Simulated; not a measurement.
# W2Cd2O8, PBE: a self-consistent calculation at fixed positions

Program: an electronic-structure code (development build), plane waves with its own PAW datasets. The cell is strained, with displaced atoms. It was generated, and needn't be a real material.

## Input

Lengths are in Å, energies in eV and positions fractional. Keys for the starting density, mixing and convergence are left out.

```yaml
crystal:
  lattice:
    - [4.983305, -0.042994, 0.069563]
    - [-0.050096, 6.103006, -0.069329]
    - [-0.063094, -0.058834, 5.124026]
  atoms:
    - { symbol: W, position: [0.987732, 0.180867, 0.256967] }
    - { symbol: W, position: [0.993812, 0.827651, 0.765788] }
    - { symbol: Cd, position: [0.49139, 0.314621, 0.743538] }
    - { symbol: Cd, position: [0.493881, 0.703005, 0.263581] }
    - { symbol: O, position: [0.243799, 0.361148, 0.359861] }
    - { symbol: O, position: [0.755, 0.36832, 0.114572] }
    - { symbol: O, position: [0.745853, 0.647195, 0.628325] }
    - { symbol: O, position: [0.260673, 0.616834, 0.882722] }
    - { symbol: O, position: [0.190952, 0.095359, 0.950378] }
    - { symbol: O, position: [0.785147, 0.100072, 0.539189] }
    - { symbol: O, position: [0.798712, 0.909687, 0.03219] }
    - { symbol: O, position: [0.205787, 0.898138, 0.44873] }
kpoints:
  mp_grid: { grid: [4, 3, 4], shift: [0.5, 0.0, 0.0] }
magnetization:
  spin_polarized: false
scf:
  occupations: { method: fermi_dirac }
  lower_state_search: "off"
hamiltonian:
  pseudopotentials: { kind: paw }
  xc: pbe
basis:
  ecutwfc: 420
```

## Result

- Free energy: -41819.5595 eV per cell, -3484.9633 eV per atom (its zero depends on the PAW datasets)
- Energy extrapolated to zero smearing: -41819.5595 eV per cell
- Valence electrons: 116
- k-points at the start of the run: 24
- Spin: not polarised

Electrons near each atom are the smooth valence density's integral over a sphere (radii in Å: W 1.40, Cd 1.40, O 0.95). The spheres may overlap, only waves up to 11 Å⁻¹ are summed, and the values aren't ionic charges.

| Atom | Electrons |
|---|---|
| W 1 | 13.74 |
| W 2 | 13.54 |
| Cd 3 | 18.62 |
| Cd 4 | 18.66 |
| O 5 | 5.79 |
| O 6 | 5.72 |
| O 7 | 5.76 |
| O 8 | 5.63 |
| O 9 | 5.77 |
| O 10 | 5.78 |
| O 11 | 5.88 |
| O 12 | 5.72 |

Long-wave Fourier components of the smooth valence density, as its integral over the cell times exp(-iG·r), in electrons:

| h k l | d, Å | Re | Im |
|---|---|---|---|
| 0 1 0 | 6.101 | 1.44 | 0.13 |
| 0 0 1 | 5.123 | -0.57 | 0.00 |
| 1 0 0 | 4.983 | -6.64 | -0.26 |
| 0 1 -1 | 3.968 | -5.21 | 0.80 |
| 1 -1 0 | 3.892 | 23.5 | 3.17 |
| 0 1 1 | 3.880 | 5.23 | -1.26 |
| 1 1 0 | 3.828 | 23.1 | 0.26 |
| 1 0 1 | 3.575 | 2.44 | -0.62 |
| 1 0 -1 | 3.570 | 3.55 | 0.47 |
| 1 -1 1 | 3.123 | 38.4 | 3.92 |
| 1 1 -1 | 3.086 | 38.3 | 1.76 |
| 1 -1 -1 | 3.076 | -36.7 | -5.53 |
| 0 2 0 | 3.051 | -25.2 | 2.77 |
| 1 1 1 | 3.047 | -37.4 | 1.09 |

This state isn't known to be the ground state.
